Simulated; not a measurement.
# B5Rh3Ca2Si, PBE: a self-consistent calculation at fixed positions

Program: an electronic-structure code (development build), plane waves with its own PAW datasets. The cell is a crystal's, with a point defect. It was generated, and needn't be a real material.

## Input

Lengths are in Å, energies in eV and positions fractional. Keys for the starting density, mixing and convergence are left out.

```yaml
crystal:
  lattice:
    - [0.025739, 4.127252, -0.042824]
    - [0.592676, -2.114698, 5.190869]
    - [6.759961, -2.021537, 0.053321]
  atoms:
    - { symbol: B, position: [0.41829, 0.019291, 0.278945] }
    - { symbol: B, position: [0.126559, 0.005983, 0.70724] }
    - { symbol: B, position: [0.484661, 0.008405, 0.888491] }
    - { symbol: B, position: [0.611953, 0.01058, 0.104791] }
    - { symbol: B, position: [0.698214, 0.504466, 0.507157] }
    - { symbol: Rh, position: [0.873784, 0.856624, 0.391663] }
    - { symbol: Rh, position: [0.604471, 0.124544, 0.598826] }
    - { symbol: Rh, position: [0.010203, 0.005149, 0.016859] }
    - { symbol: Ca, position: [0.066245, 0.44282, 0.238503] }
    - { symbol: Ca, position: [0.378581, 0.560908, 0.7614] }
    - { symbol: Si, position: [0.781724, 0.3295, 0.870927] }
kpoints:
  mp_grid: { grid: [5, 4, 3], shift: [0.0, 0.0, 0.0] }
magnetization:
  spin_polarized: false
scf:
  occupations: { method: fermi_dirac }
  lower_state_search: "off"
hamiltonian:
  pseudopotentials: { kind: paw }
  xc: pbe
basis:
  ecutwfc: 420
```

## Result

- Free energy: -24256.1325 eV per cell, -2205.1030 eV per atom (its zero depends on the PAW datasets)
- Energy extrapolated to zero smearing: -24256.0547 eV per cell
- Valence electrons: 90
- k-points at the start of the run: 31
- Spin: not polarised

Electrons near each atom are the smooth valence density's integral over a sphere (radii in Å: B 1.15, Rh 1.40, Ca 1.40, Si 1.40). The spheres may overlap, only waves up to 11 Å⁻¹ are summed, and the values aren't ionic charges.

| Atom | Electrons |
|---|---|
| B 1 | 3.00 |
| B 2 | 2.90 |
| B 3 | 4.03 |
| B 4 | 3.86 |
| B 5 | 3.02 |
| Rh 6 | 16.59 |
| Rh 7 | 16.80 |
| Rh 8 | 16.91 |
| Ca 9 | 8.59 |
| Ca 10 | 8.81 |
| Si 11 | 4.56 |

Long-wave Fourier components of the smooth valence density, as its integral over the cell times exp(-iG·r), in electrons:

| h k l | d, Å | Re | Im |
|---|---|---|---|
| 0 0 1 | 6.723 | -5.46 | 0.08 |
| 0 1 0 | 5.166 | 24.5 | -2.03 |
| 0 1 1 | 4.359 | 9.97 | -4.44 |
| 0 1 -1 | 3.875 | -5.87 | -0.48 |
| 1 -1 -1 | 3.741 | 8.08 | 12.9 |
| 1 0 0 | 3.718 | 8.78 | 10.8 |
| 1 -1 0 | 3.680 | 5.84 | 3.60 |
| 1 0 -1 | 3.606 | 8.90 | 7.01 |
| 0 0 2 | 3.361 | 4.78 | -0.83 |
| 0 1 2 | 2.988 | 6.48 | -4.54 |
| 1 0 1 | 2.988 | 13.0 | -29.7 |
| 1 -1 -2 | 2.971 | 10.3 | -26.1 |
| 1 -1 1 | 2.880 | 7.32 | -2.39 |
| 1 0 -2 | 2.820 | 8.44 | 1.17 |

This state isn't known to be the ground state.
